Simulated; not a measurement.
# PrZn2Mg, a composed functional: a self-consistent calculation at fixed positions

Program: an electronic-structure code (development build), plane waves with its own PAW datasets. The cell is a known structure type with other elements put in, at an estimated volume. It was generated, and needn't be a real material.

## Input

Lengths are in Å, energies in eV and positions fractional. Keys for the starting density, mixing and convergence are left out.

```yaml
crystal:
  lattice:
    - [0.0, 3.552579, 3.552579]
    - [3.552579, 0.0, 3.552579]
    - [3.552579, 3.552579, 0.0]
  atoms:
    - { symbol: Pr, position: [0.0, 0.0, 0.0] }
    - { symbol: Zn, position: [0.25, 0.25, 0.25] }
    - { symbol: Zn, position: [0.75, 0.75, 0.75] }
    - { symbol: Mg, position: [0.5, 0.5, 0.5] }
kpoints:
  mp_grid: { grid: [3, 3, 3], shift: [0, 0, 0] }
magnetization:
  spin_polarized: false
scf:
  occupations: { method: fermi_dirac }
hamiltonian:
  pseudopotentials: { kind: paw }
  xc: { exchange: pbe, correlation: pbe, exx: { coeff: 0.389 } }
basis:
  ecutwfc: 420
```

## Result

The hybrid ran on the mesh above. Its free energy and density were then corrected to a 5×5×5 mesh, by adding the change that a PBE run showed between the two meshes.

- Free energy: -15499.8943 eV per cell, -3874.9736 eV per atom (its zero depends on the PAW datasets)
- Valence electrons: 47
- Spin: not polarised

Electrons near each atom are the smooth valence density's integral over a sphere (radii in Å: Pr 1.40, Zn 1.40, Mg 1.40). The spheres may overlap, only waves up to 11 Å⁻¹ are summed, and the values aren't ionic charges.

| Atom | Electrons |
|---|---|
| Pr 1 | 10.43 |
| Zn 2 | 11.16 |
| Zn 3 | 11.16 |
| Mg 4 | 8.91 |

Long-wave Fourier components of the smooth valence density, as its integral over the cell times exp(-iG·r), in electrons:

| h k l | d, Å | Re | Im |
|---|---|---|---|
| 0 0 1 | 4.102 | -0.17 | 0.00 |
| 0 1 0 | 4.102 | -0.17 | 0.00 |
| 1 0 0 | 4.102 | -0.17 | 0.00 |
| 1 1 1 | 4.102 | -0.17 | 0.00 |
| 0 1 1 | 3.553 | -4.03 | 0.00 |
| 1 0 1 | 3.553 | -4.01 | 0.00 |
| 1 1 0 | 3.553 | -4.03 | 0.00 |
| 0 1 -1 | 2.512 | 25.7 | 0.00 |
| 1 0 -1 | 2.512 | 25.7 | 0.00 |
| 1 1 2 | 2.512 | 25.7 | 0.00 |
| 1 2 1 | 2.512 | 25.7 | 0.00 |
| 1 -1 0 | 2.512 | 25.7 | 0.00 |
| 2 1 1 | 2.512 | 25.7 | 0.00 |
| 0 1 2 | 2.142 | -3.04 | 0.00 |

This state isn't known to be the ground state.
